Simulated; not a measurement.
# Hf3PbO, r2SCAN: a self-consistent calculation at fixed positions

Program: an electronic-structure code (development build), plane waves with its own PAW datasets. The cell is a known structure type with other elements put in, then strained and with its atoms displaced. It was generated, and needn't be a real material.

## Input

Lengths are in Å, energies in eV and positions fractional. Keys for the starting density, mixing and convergence are left out.

```yaml
crystal:
  lattice:
    - [4.410911, 0.017438, -0.012761]
    - [0.017438, 4.566199, 0.006905]
    - [-0.012761, 0.006905, 4.469527]
  atoms:
    - { symbol: Hf, position: [0.485116, 0.032171, 0.014202] }
    - { symbol: Hf, position: [0.007058, 0.48771, 0.986005] }
    - { symbol: Hf, position: [0.976222, 0.961309, 0.507673] }
    - { symbol: Pb, position: [0.53517, 0.449897, 0.489759] }
    - { symbol: O, position: [0.997746, 0.037554, 0.043399] }
kpoints:
  mp_grid: { grid: [4, 4, 4], shift: [0.0, 0.5, 0.0] }
magnetization:
  spin_polarized: false
scf:
  occupations: { method: fermi_dirac }
  lower_state_search: "off"
hamiltonian:
  pseudopotentials: { kind: paw }
  xc: r2scan
basis:
  ecutwfc: 500
```

## Result

- Free energy: -59689.3754 eV per cell, -11937.8751 eV per atom (its zero depends on the PAW datasets)
- Energy extrapolated to zero smearing: -59689.2847 eV per cell
- Valence electrons: 98
- k-points at the start of the run: 32
- Spin: not polarised

Electrons near each atom are the smooth valence density's integral over a sphere (radii in Å: Hf 1.40, Pb 1.40, O 0.95). The spheres may overlap, only waves up to 11 Å⁻¹ are summed, and the values aren't ionic charges.

| Atom | Electrons |
|---|---|
| Hf 1 | 24.20 |
| Hf 2 | 24.18 |
| Hf 3 | 24.17 |
| Pb 4 | 12.33 |
| O 5 | 5.87 |

Long-wave Fourier components of the smooth valence density, as its integral over the cell times exp(-iG·r), in electrons:

| h k l | d, Å | Re | Im |
|---|---|---|---|
| 0 1 0 | 4.566 | 15.5 | -5.24 |
| 0 0 1 | 4.470 | 15.8 | -1.00 |
| 1 0 0 | 4.411 | 16.1 | 2.56 |
| 0 1 1 | 3.199 | -6.91 | -11.1 |
| 0 1 -1 | 3.189 | -5.17 | -4.94 |
| 1 1 0 | 3.185 | -7.00 | 8.09 |
| 1 -1 0 | 3.160 | -5.96 | -7.67 |
| 1 0 -1 | 3.148 | -5.62 | -10.2 |
| 1 0 1 | 3.130 | -5.72 | -3.48 |
| 1 1 -1 | 2.596 | -47.8 | -5.50 |
| 1 1 1 | 2.591 | -48.3 | -7.01 |
| 1 -1 -1 | 2.588 | -47.0 | 3.64 |
| 1 -1 1 | 2.573 | -47.6 | 2.26 |
| 0 2 0 | 2.283 | 46.4 | 4.69 |

This state isn't known to be the ground state.
